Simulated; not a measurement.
# Ir2Pb2Zn, r2SCAN: a self-consistent calculation at fixed positions

Program: an electronic-structure code (development build), plane waves with its own PAW datasets. The cell is a known structure type with other elements put in, at an estimated volume. It was generated, and needn't be a real material.

## Input

Lengths are in Å, energies in eV and positions fractional. Keys for the starting density, mixing and convergence are left out.

```yaml
crystal:
  lattice:
    - [0.0, 3.697528, 0.0]
    - [3.697528, 0.0, 0.0]
    - [1.848764, 1.848764, -7.874484]
  atoms:
    - { symbol: Ir, position: [0.37347, 0.37347, 0.25306] }
    - { symbol: Ir, position: [0.62653, 0.62653, 0.74694] }
    - { symbol: Pb, position: [0.75, 0.25, 0.5] }
    - { symbol: Pb, position: [0.25, 0.75, 0.5] }
    - { symbol: Zn, position: [0.0, 0.0, 0.0] }
kpoints:
  mp_grid: { grid: [5, 5, 3], shift: [0.0, 0.0, 0.0] }
magnetization:
  spin_polarized: false
scf:
  occupations: { method: fermi_dirac }
  lower_state_search: "off"
hamiltonian:
  pseudopotentials: { kind: paw }
  xc: r2scan
basis:
  ecutwfc: 500
```

## Result

- Free energy: -51055.9735 eV per cell, -10211.1947 eV per atom (its zero depends on the PAW datasets)
- Energy extrapolated to zero smearing: -51055.9139 eV per cell
- Valence electrons: 74
- k-points at the start of the run: 24
- Spin: not polarised

Electrons near each atom are the smooth valence density's integral over a sphere (radii in Å: Ir 1.40, Pb 1.40, Zn 1.40). The spheres may overlap, only waves up to 11 Å⁻¹ are summed, and the values aren't ionic charges.

| Atom | Electrons |
|---|---|
| Ir 1 | 15.90 |
| Ir 2 | 15.90 |
| Pb 3 | 12.73 |
| Pb 4 | 12.73 |
| Zn 5 | 10.73 |

Long-wave Fourier components of the smooth valence density, as its integral over the cell times exp(-iG·r), in electrons:

| h k l | d, Å | Re | Im |
|---|---|---|---|
| 0 0 1 | 7.875 | -14.4 | 0.00 |
| 0 0 2 | 3.937 | 3.54 | 0.00 |
| 0 1 0 | 3.600 | -7.12 | 0.00 |
| 0 1 1 | 3.600 | -7.12 | 0.00 |
| 1 0 0 | 3.600 | -7.12 | 0.00 |
| 1 0 1 | 3.600 | -7.12 | 0.00 |
| 0 1 2 | 3.023 | 23.2 | 0.00 |
| 0 1 -1 | 3.023 | 23.2 | 0.00 |
| 1 0 2 | 3.023 | 23.2 | 0.00 |
| 1 0 -1 | 3.023 | 23.2 | 0.00 |
| 0 0 3 | 2.625 | -3.58 | 0.00 |
| 1 1 1 | 2.615 | 12.0 | 0.00 |
| 1 -1 0 | 2.615 | 12.0 | 0.00 |
| 1 1 0 | 2.481 | 19.0 | 0.00 |

This state isn't known to be the ground state.
